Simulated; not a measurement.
# Ni4CeCd, BLYP: a self-consistent calculation at fixed positions

Program: an electronic-structure code (development build), plane waves with its own PAW datasets. The cell is strained, with displaced atoms. It was generated, and needn't be a real material.

## Input

Lengths are in Å, energies in eV and positions fractional. Keys for the starting density, mixing and convergence are left out.

```yaml
crystal:
  lattice:
    - [-0.018759, 3.488207, 3.51082]
    - [3.57291, -0.051117, 3.543179]
    - [3.546548, 3.494203, -0.024755]
  atoms:
    - { symbol: Ni, position: [0.595563, 0.639517, 0.612872] }
    - { symbol: Ni, position: [0.127225, 0.647372, 0.63013] }
    - { symbol: Ni, position: [0.625805, 0.649336, 0.13614] }
    - { symbol: Ni, position: [0.56505, 0.143647, 0.63887] }
    - { symbol: Ce, position: [0.249328, 0.306478, 0.229804] }
    - { symbol: Cd, position: [0.950702, 0.961461, 0.036845] }
kpoints:
  mp_grid: { grid: [5, 4, 5], shift: [0.0, 0.0, 0.0] }
magnetization:
  spin_polarized: false
scf:
  occupations: { method: fermi_dirac, width: 0.0214 }
  lower_state_search: "off"
hamiltonian:
  pseudopotentials: { kind: paw }
  xc: blyp
basis:
  ecutwfc: 420
```

## Result

- Free energy: -38258.6961 eV per cell, -6376.4493 eV per atom (its zero depends on the PAW datasets)
- Energy extrapolated to zero smearing: -38258.6934 eV per cell
- Valence electrons: 104
- k-points at the start of the run: 51
- Spin: not polarised

Electrons near each atom are the smooth valence density's integral over a sphere (radii in Å: Ni 1.38, Ce 1.40, Cd 1.40). The spheres may overlap, only waves up to 11 Å⁻¹ are summed, and the values aren't ionic charges.

| Atom | Electrons |
|---|---|
| Ni 1 | 17.92 |
| Ni 2 | 17.85 |
| Ni 3 | 17.90 |
| Ni 4 | 17.77 |
| Ce 5 | 9.56 |
| Cd 6 | 19.04 |

Long-wave Fourier components of the smooth valence density, as its integral over the cell times exp(-iG·r), in electrons:

| h k l | d, Å | Re | Im |
|---|---|---|---|
| 0 1 0 | 4.132 | -5.67 | 21.8 |
| 0 0 1 | 4.091 | -5.63 | 10.9 |
| 1 0 0 | 4.081 | -11.7 | 12.6 |
| 1 1 1 | 4.053 | -9.10 | -5.07 |
| 0 1 1 | 3.569 | 12.6 | 1.06 |
| 1 1 0 | 3.539 | 4.68 | 9.41 |
| 1 0 1 | 3.516 | 18.8 | 1.44 |
| 1 -1 0 | 2.521 | 15.7 | -0.33 |
| 1 2 1 | 2.515 | 11.1 | -5.74 |
| 0 1 -1 | 2.515 | 13.0 | 1.90 |
| 1 0 -1 | 2.510 | 11.8 | 11.5 |
| 1 1 2 | 2.489 | 15.2 | -0.27 |
| 2 1 1 | 2.474 | 11.2 | 7.89 |
| 0 2 1 | 2.159 | 29.2 | 16.8 |

This state isn't known to be the ground state.
